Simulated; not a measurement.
# Nd2Lu2S6, a composed functional: a self-consistent calculation at fixed positions

Program: an electronic-structure code (development build), plane waves with its own PAW datasets. The cell is a known structure type with other elements put in, at an estimated volume. It was generated, and needn't be a real material.

## Input

Lengths are in Å, energies in eV and positions fractional. Keys for the starting density, mixing and convergence are left out.

```yaml
crystal:
  lattice:
    - [3.793064, 0.0, 0.0]
    - [1.896532, -6.172773, 0.0]
    - [0.0, 0.0, -9.360927]
  atoms:
    - { symbol: Nd, position: [0.74841, 0.50318, 0.75] }
    - { symbol: Nd, position: [0.25159, 0.49682, 0.25] }
    - { symbol: Lu, position: [0.0, 0.0, 0.0] }
    - { symbol: Lu, position: [0.0, 0.0, 0.5] }
    - { symbol: S, position: [0.35586, 0.28828, 0.93729] }
    - { symbol: S, position: [0.64414, 0.71172, 0.43729] }
    - { symbol: S, position: [0.64414, 0.71172, 0.06271] }
    - { symbol: S, position: [0.35586, 0.28828, 0.56271] }
    - { symbol: S, position: [0.08739, 0.82522, 0.75] }
    - { symbol: S, position: [0.91261, 0.17478, 0.25] }
kpoints:
  mp_grid: { grid: [5, 3, 2], shift: [0.5, 0.5, 0.5] }
magnetization:
  spin_polarized: false
scf:
  occupations: { method: fermi_dirac }
  lower_state_search: "off"
hamiltonian:
  pseudopotentials: { kind: paw }
  xc: { exchange: { pbe: 0.58, rpbe: 0.42 }, correlation: pbe }
basis:
  ecutwfc: 420
```

## Result

- Free energy: -49583.6104 eV per cell, -4958.3610 eV per atom (its zero depends on the PAW datasets)
- Energy extrapolated to zero smearing: -49582.9738 eV per cell
- Valence electrons: 114
- k-points at the start of the run: 8
- Spin: not polarised

Electrons near each atom are the smooth valence density's integral over a sphere (radii in Å: Nd 1.40, Lu 1.40, S 1.32). The spheres may overlap, only waves up to 11 Å⁻¹ are summed, and the values aren't ionic charges.

| Atom | Electrons |
|---|---|
| Nd 1 | 11.49 |
| Nd 2 | 11.49 |
| Lu 3 | 22.97 |
| Lu 4 | 22.97 |
| S 5 | 5.42 |
| S 6 | 5.42 |
| S 7 | 5.42 |
| S 8 | 5.42 |
| S 9 | 5.52 |
| S 10 | 5.52 |

Long-wave Fourier components of the smooth valence density, as its integral over the cell times exp(-iG·r), in electrons:

| h k l | d, Å | Re | Im |
|---|---|---|---|
| 0 1 0 | 6.173 | 22.0 | 0.00 |
| 0 1 1 | 5.153 | -1.79 | 0.00 |
| 0 1 -1 | 5.153 | 1.79 | 0.00 |
| 0 0 2 | 4.681 | 25.6 | 0.00 |
| 0 1 2 | 3.730 | 49.0 | 0.00 |
| 0 1 -2 | 3.730 | 49.0 | 0.00 |
| 1 0 0 | 3.626 | 34.9 | 0.00 |
| 1 1 0 | 3.626 | 34.9 | 0.00 |
| 1 0 1 | 3.381 | -7.63 | 0.00 |
| 1 0 -1 | 3.381 | 7.63 | 0.00 |
| 1 1 1 | 3.381 | 7.63 | 0.00 |
| 1 1 -1 | 3.381 | -7.63 | 0.00 |
| 0 2 0 | 3.086 | 35.1 | 0.00 |
| 0 2 1 | 2.931 | -5.48 | 0.00 |

This state isn't known to be the ground state.
